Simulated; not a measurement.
# BiAgCs2Br6, a composed functional: a self-consistent calculation at fixed positions

Program: an electronic-structure code (development build), plane waves with its own PAW datasets. The cell is a known structure type with other elements put in, then strained and with its atoms displaced. It was generated, and needn't be a real material.

## Input

Lengths are in Å, energies in eV and positions fractional. Keys for the starting density, mixing and convergence are left out.

```yaml
crystal:
  lattice:
    - [-0.023936, 5.836813, 5.328579]
    - [5.557181, -0.042603, 5.347247]
    - [5.475798, 5.774098, 0.03878]
  atoms:
    - { symbol: Bi, position: [0.000977, 0.003195, 0.987868] }
    - { symbol: Ag, position: [0.505339, 0.508544, 0.486782] }
    - { symbol: Cs, position: [0.747551, 0.759459, 0.755026] }
    - { symbol: Cs, position: [0.27168, 0.243792, 0.244384] }
    - { symbol: Br, position: [0.750929, 0.748636, 0.259559] }
    - { symbol: Br, position: [0.254491, 0.250792, 0.752948] }
    - { symbol: Br, position: [0.234777, 0.780246, 0.734435] }
    - { symbol: Br, position: [0.762446, 0.249771, 0.255746] }
    - { symbol: Br, position: [0.731366, 0.237307, 0.780275] }
    - { symbol: Br, position: [0.250045, 0.761418, 0.243501] }
kpoints:
  mp_grid: { grid: [3, 3, 3], shift: [0.0, 0.5, 0.0] }
magnetization:
  spin_polarized: false
scf:
  occupations: { method: methfessel_paxton, width: 0.027 }
  lower_state_search: "off"
hamiltonian:
  pseudopotentials: { kind: paw }
  xc: { exchange: { slater: 0.81, rpbe: 0.19 }, correlation: lda }
basis:
  ecutwfc: 420
```

## Result

- Free energy: -47089.9794 eV per cell, -4708.9979 eV per atom (its zero depends on the PAW datasets)
- Energy extrapolated to zero smearing: -47089.9794 eV per cell
- Valence electrons: 94
- k-points at the start of the run: 14
- Spin: not polarised

Electrons near each atom are the smooth valence density's integral over a sphere (radii in Å: Bi 1.40, Ag 1.40, Cs 1.40, Br 1.40). The spheres may overlap, only waves up to 11 Å⁻¹ are summed, and the values aren't ionic charges.

| Atom | Electrons |
|---|---|
| Bi 1 | 12.75 |
| Ag 2 | 17.96 |
| Cs 3 | 6.67 |
| Cs 4 | 6.67 |
| Br 5 | 6.15 |
| Br 6 | 6.13 |
| Br 7 | 6.12 |
| Br 8 | 6.10 |
| Br 9 | 6.07 |
| Br 10 | 6.06 |

Long-wave Fourier components of the smooth valence density, as its integral over the cell times exp(-iG·r), in electrons:

| h k l | d, Å | Re | Im |
|---|---|---|---|
| 0 1 0 | 6.458 | -1.97 | 0.54 |
| 1 0 0 | 6.426 | -5.41 | 0.55 |
| 1 1 1 | 6.397 | -5.58 | 0.67 |
| 0 0 1 | 6.335 | -3.81 | -0.67 |
| 1 0 1 | 5.826 | 27.1 | 2.42 |
| 0 1 1 | 5.527 | 26.9 | 0.77 |
| 1 1 0 | 5.318 | 26.5 | -0.97 |
| 1 -1 0 | 4.048 | 25.7 | -1.55 |
| 1 1 2 | 3.973 | 25.3 | 1.95 |
| 2 1 1 | 3.935 | 25.0 | -1.47 |
| 0 1 -1 | 3.921 | 25.0 | -5.11 |
| 1 2 1 | 3.853 | 24.9 | 0.34 |
| 1 0 -1 | 3.812 | 24.4 | -1.97 |
| 2 0 1 | 3.483 | -2.25 | 0.33 |

This state isn't known to be the ground state.
